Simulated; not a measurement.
# Si2Os2Nd, PBE +U: a self-consistent calculation at fixed positions

Program: an electronic-structure code (development build), plane waves with its own PAW datasets. The cell is strained, with displaced atoms. It was generated, and needn't be a real material.

## Input

Lengths are in Å, energies in eV and positions fractional. Keys for the starting density, mixing and convergence are left out.

```yaml
crystal:
  lattice:
    - [0.01528, 4.085387, 0.016417]
    - [4.088197, 0.01528, 0.014541]
    - [2.034489, 2.030858, -4.807778]
  atoms:
    - { symbol: Si, position: [0.377579, 0.387106, 0.19892] }
    - { symbol: Si, position: [0.554671, 0.693989, 0.751537] }
    - { symbol: Os, position: [0.825948, 0.237083, 0.463678], spin: 2.0 }
    - { symbol: Os, position: [0.249765, 0.863317, 0.461028], spin: 2.0 }
    - { symbol: Nd, position: [0.928389, 0.982205, 0.03852], spin: 3.0 }
kpoints:
  mp_grid: { grid: [5, 5, 4], shift: [0.5, 0.5, 0.5] }
magnetization:
  spin_polarized: true
scf:
  occupations: { method: fermi_dirac }
hamiltonian:
  pseudopotentials: { kind: paw }
  xc: pbe
  hubbard:
    projectors: all-electron-ortho-atomic
    sites:
      - { species: Nd, l: f, u_eff: 6.88 }
      - { species: Os, l: d, u_eff: 1.61 }
basis:
  ecutwfc: 420
```

## Result

- Free energy: -31365.9696 eV per cell, -6273.1939 eV per atom (its zero depends on the PAW datasets)
- Energy extrapolated to zero smearing: -31365.9299 eV per cell
- Valence electrons: 54
- k-points at the start of the run: 50
- Spin: collinear
- Total spin moment of the cell: about 3.0 μB

Electrons near each atom are the smooth valence density's integral over a sphere (radii in Å: Si 1.40, Os 1.40, Nd 1.40). The spheres may overlap, only waves up to 11 Å⁻¹ are summed, and the values aren't ionic charges. The spin moments are the program's own, from other spheres that don't overlap.

| Atom | Electrons | Spin moment, μB |
|---|---|---|
| Si 1 | 4.98 | 0.00 |
| Si 2 | 4.23 | 0.00 |
| Os 3 | 15.58 | -0.02 |
| Os 4 | 15.64 | -0.02 |
| Nd 5 | 11.72 | 2.97 |

Long-wave Fourier components of the smooth valence density, as its integral over the cell times exp(-iG·r), in electrons:

| h k l | d, Å | Re | Im |
|---|---|---|---|
| 0 0 1 | 4.823 | -14.2 | -8.32 |
| 0 1 0 | 3.774 | 14.6 | -1.24 |
| 1 0 0 | 3.773 | 9.61 | 1.73 |
| 0 1 1 | 3.754 | -3.43 | -0.09 |
| 1 0 1 | 3.751 | 0.48 | 0.89 |
| 1 1 1 | 2.901 | -8.72 | 7.72 |
| 1 -1 0 | 2.879 | -6.60 | 1.84 |
| 1 0 -1 | 2.537 | 1.32 | 4.89 |
| 0 1 -1 | 2.536 | 0.49 | 4.56 |
| 0 1 2 | 2.519 | 10.4 | -0.85 |
| 1 0 2 | 2.517 | 9.29 | 1.12 |
| 1 1 0 | 2.498 | 16.4 | -5.02 |
| 1 1 2 | 2.474 | 19.5 | -0.73 |
| 1 -1 -1 | 2.473 | 16.1 | 0.92 |

This state isn't known to be the ground state. An open f shell has many self-consistent states, and a run often ends in a higher one.
